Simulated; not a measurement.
# Nd4Au2P4O2, PBE: a self-consistent calculation at fixed positions

Program: an electronic-structure code (development build), plane waves with its own PAW datasets. The cell is strained, with displaced atoms. It was generated, and needn't be a real material.

## Input

Lengths are in Å, energies in eV and positions fractional. Keys for the starting density, mixing and convergence are left out.

```yaml
crystal:
  lattice:
    - [0.01256, 4.310753, 0.007003]
    - [7.72661, -2.132966, 0.019948]
    - [-1.043448, 2.139988, -7.682993]
  atoms:
    - { symbol: Nd, position: [0.120723, 0.950585, 0.687799] }
    - { symbol: Nd, position: [0.874153, 0.045369, 0.310578] }
    - { symbol: Nd, position: [0.167989, 0.616282, 0.275169] }
    - { symbol: Nd, position: [0.837436, 0.387157, 0.727844] }
    - { symbol: Au, position: [0.397179, 0.697679, 0.88165] }
    - { symbol: Au, position: [0.576478, 0.303888, 0.130613] }
    - { symbol: P, position: [0.159342, 0.262601, 0.970236] }
    - { symbol: P, position: [0.849627, 0.736737, 0.030579] }
    - { symbol: P, position: [0.559593, 0.64667, 0.541744] }
    - { symbol: P, position: [0.452222, 0.349641, 0.446682] }
    - { symbol: O, position: [0.27194, 0.931114, 0.377119] }
    - { symbol: O, position: [0.726724, 0.07181, 0.639007] }
kpoints:
  mp_grid: { grid: [5, 3, 3], shift: [0.5, 0.5, 0.0] }
magnetization:
  spin_polarized: false
scf:
  occupations: { method: fermi_dirac, width: 0.0624 }
  lower_state_search: "off"
hamiltonian:
  pseudopotentials: { kind: paw }
  xc: pbe
basis:
  ecutwfc: 420
```

## Result

- Free energy: -59787.6522 eV per cell, -4982.3043 eV per atom (its zero depends on the PAW datasets)
- Energy extrapolated to zero smearing: -59787.0286 eV per cell
- Valence electrons: 126
- k-points at the start of the run: 23
- Spin: not polarised

Electrons near each atom are the smooth valence density's integral over a sphere (radii in Å: Nd 1.40, Au 1.40, P 1.39, O 0.95). The spheres may overlap, only waves up to 11 Å⁻¹ are summed, and the values aren't ionic charges.

| Atom | Electrons |
|---|---|
| Nd 1 | 11.48 |
| Nd 2 | 11.46 |
| Nd 3 | 11.48 |
| Nd 4 | 11.46 |
| Au 5 | 17.95 |
| Au 6 | 17.98 |
| P 7 | 4.53 |
| P 8 | 4.58 |
| P 9 | 4.52 |
| P 10 | 4.59 |
| O 11 | 5.62 |
| O 12 | 5.61 |

Long-wave Fourier components of the smooth valence density, as the integral over the cell of the density times exp(-iG·r), in electrons:

| h k l | d, Å | Re | Im |
|---|---|---|---|
| 0 0 1 | 7.683 | 4.56 | -0.89 |
| 0 1 0 | 7.659 | -1.90 | 0.39 |
| 0 1 -1 | 5.843 | -5.89 | -0.13 |
| 0 1 1 | 5.084 | -25.9 | 1.01 |
| 1 0 0 | 4.053 | -6.19 | -1.87 |
| 1 -1 1 | 4.036 | -9.34 | -1.20 |
| 1 0 1 | 3.971 | -13.8 | 0.44 |
| 1 -1 0 | 3.967 | -11.2 | -0.87 |
| 0 0 2 | 3.842 | -19.2 | 0.56 |
| 0 2 0 | 3.829 | -6.24 | 0.32 |
| 0 1 -2 | 3.642 | 22.4 | 2.54 |
| 0 2 -1 | 3.634 | -22.6 | -1.25 |
| 1 0 -1 | 3.293 | -12.8 | -3.15 |
| 1 1 0 | 3.291 | 35.6 | 1.90 |

This state isn't known to be the ground state. Spin polarisation was switched off, and a magnetic state may lie much lower.
